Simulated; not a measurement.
# H4Bi4, r2SCAN: a self-consistent calculation at fixed positions

Program: an electronic-structure code (development build), plane waves with its own PAW datasets. The cell is a slab in vacuum. It was generated, and needn't be a real material.

## Input

Lengths are in Å, energies in eV and positions fractional. Keys for the starting density, mixing and convergence are left out.

```yaml
crystal:
  lattice:
    - [3.905771, 0.0, 0.0]
    - [0.010422, -4.022733, 0.0]
    - [0.0, 0.0, 25.04552921]
  atoms:
    - { symbol: H, position: [0.785022, 0.13833, 0.33938193] }
    - { symbol: H, position: [0.32119, 0.778579, 0.45129327] }
    - { symbol: H, position: [0.827141, 0.250995, 0.55576148] }
    - { symbol: H, position: [0.247438, 0.763384, 0.65124138] }
    - { symbol: Bi, position: [0.296775, 0.72102, 0.35212494] }
    - { symbol: Bi, position: [0.815816, 0.152159, 0.44228651] }
    - { symbol: Bi, position: [0.257356, 0.653187, 0.54684867] }
    - { symbol: Bi, position: [0.809012, 0.143111, 0.66061807] }
kpoints:
  mp_grid: { grid: [5, 5, 1], shift: [0.0, 0.0, 0.0] }
magnetization:
  spin_polarized: false
scf:
  occupations: { method: methfessel_paxton, width: 0.0107 }
  lower_state_search: "off"
hamiltonian:
  pseudopotentials: { kind: paw }
  xc: r2scan
efield:
  axis: 3
  dipole_correction: true
basis:
  ecutwfc: 500
```

## Result

- Free energy: -49700.4854 eV per cell, -6212.5607 eV per atom (its zero depends on the PAW datasets)
- Energy extrapolated to zero smearing: -49700.4853 eV per cell
- Valence electrons: 64
- k-points at the start of the run: 13
- Spin: not polarised

Electrons near each atom are the smooth valence density's integral over a sphere (radii in Å: H 0.66, Bi 1.40). The spheres may overlap, only waves up to 11 Å⁻¹ are summed, and the values aren't ionic charges.

| Atom | Electrons |
|---|---|
| H 1 | 0.51 |
| H 2 | 0.53 |
| H 3 | 0.52 |
| H 4 | 0.52 |
| Bi 5 | 12.63 |
| Bi 6 | 12.62 |
| Bi 7 | 12.62 |
| Bi 8 | 12.62 |

Long-wave Fourier components of the smooth valence density, as its integral over the cell times exp(-iG·r), in electrons:

| h k l | d, Å | Re | Im |
|---|---|---|---|
| 0 0 1 | 25.046 | -47.8 | -0.27 |
| 0 0 2 | 12.523 | 13.2 | 2.25 |
| 0 0 3 | 8.348 | 12.1 | -4.44 |
| 0 0 4 | 6.261 | -13.0 | 3.66 |
| 0 0 5 | 5.009 | -1.54 | 0.81 |
| 0 0 6 | 4.174 | 10.9 | -5.70 |
| 0 1 0 | 4.023 | 5.27 | 2.27 |
| 0 1 1 | 3.972 | 5.94 | 0.49 |
| 0 1 -1 | 3.972 | -11.2 | -4.68 |
| 1 0 0 | 3.906 | 4.48 | -1.13 |
| 1 0 1 | 3.859 | -12.0 | 5.68 |
| 1 0 -1 | 3.859 | 4.82 | -2.04 |
| 0 1 2 | 3.830 | -8.77 | 1.45 |
| 0 1 -2 | 3.830 | 3.28 | 1.21 |

This state isn't known to be the ground state.
